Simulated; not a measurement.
# Se3PdSr2, a composed functional: a self-consistent calculation at fixed positions

Program: an electronic-structure code (development build), plane waves with its own PAW datasets. The cell is a known structure type with other elements put in, then strained and with its atoms displaced. It was generated, and needn't be a real material.

## Input

Lengths are in Å, energies in eV and positions fractional. Keys for the starting density, mixing and convergence are left out.

```yaml
crystal:
  lattice:
    - [0.003494, 3.985339, 0.001724]
    - [4.50439, 0.003935, -0.003509]
    - [2.259598, 1.991507, -7.262837]
  atoms:
    - { symbol: Se, position: [0.950117, 0.512322, 0.009929] }
    - { symbol: Pd, position: [0.008121, 0.008799, 0.9979], spin: 1.0 }
    - { symbol: Se, position: [0.15701, 0.198905, 0.678236] }
    - { symbol: Se, position: [0.848747, 0.848846, 0.32328] }
    - { symbol: Sr, position: [0.322607, 0.356766, 0.292723] }
    - { symbol: Sr, position: [0.64714, 0.672193, 0.701443] }
kpoints:
  mp_grid: { grid: [3, 3, 2], shift: [0, 0, 0] }
magnetization:
  spin_polarized: true
scf:
  occupations: { method: fermi_dirac }
hamiltonian:
  pseudopotentials: { kind: paw }
  xc: { preset: r2scan0, exx: 0.114 }
basis:
  ecutwfc: 500
```

## Result

The hybrid ran on the mesh above. Its free energy and density were then corrected to a 5×4×3 mesh, by adding the change that an r2SCAN run showed between the two meshes.

- Free energy: -30536.4593 eV per cell, -5089.4099 eV per atom (its zero depends on the PAW datasets)
- Valence electrons: 86
- k-points at the start of the run: 10
- Spin: collinear, with every site's spin moment under 0.01 μB

Electrons near each atom are the smooth valence density's integral over a sphere (radii in Å: Se 1.40, Pd 1.40, Sr 1.40). The spheres may overlap, only waves up to 11 Å⁻¹ are summed, and the values aren't ionic charges.

| Atom | Electrons |
|---|---|
| Se 1 | 15.68 |
| Pd 2 | 17.80 |
| Se 3 | 15.38 |
| Se 4 | 15.38 |
| Sr 5 | 8.19 |
| Sr 6 | 8.18 |

Long-wave Fourier components of the smooth valence density, as its integral over the cell times exp(-iG·r), in electrons:

| h k l | d, Å | Re | Im |
|---|---|---|---|
| 0 0 1 | 7.262 | 13.5 | -0.75 |
| 0 1 1 | 4.304 | 8.52 | -0.58 |
| 0 1 0 | 4.300 | 5.91 | -0.92 |
| 1 0 0 | 3.844 | 33.5 | 2.34 |
| 1 0 1 | 3.842 | 30.1 | 1.42 |
| 0 0 2 | 3.631 | 0.79 | -1.37 |
| 0 1 2 | 3.300 | -12.1 | 5.14 |
| 0 1 -1 | 3.295 | -12.4 | 1.61 |
| 1 0 -1 | 3.078 | 9.28 | 4.34 |
| 1 0 2 | 3.076 | 9.00 | 3.56 |
| 1 1 1 | 2.987 | 31.3 | -6.54 |
| 1 -1 0 | 2.982 | 31.9 | 0.38 |
| 1 1 2 | 2.763 | -8.79 | -0.61 |
| 1 1 0 | 2.762 | -12.5 | -1.98 |

This state isn't known to be the ground state.
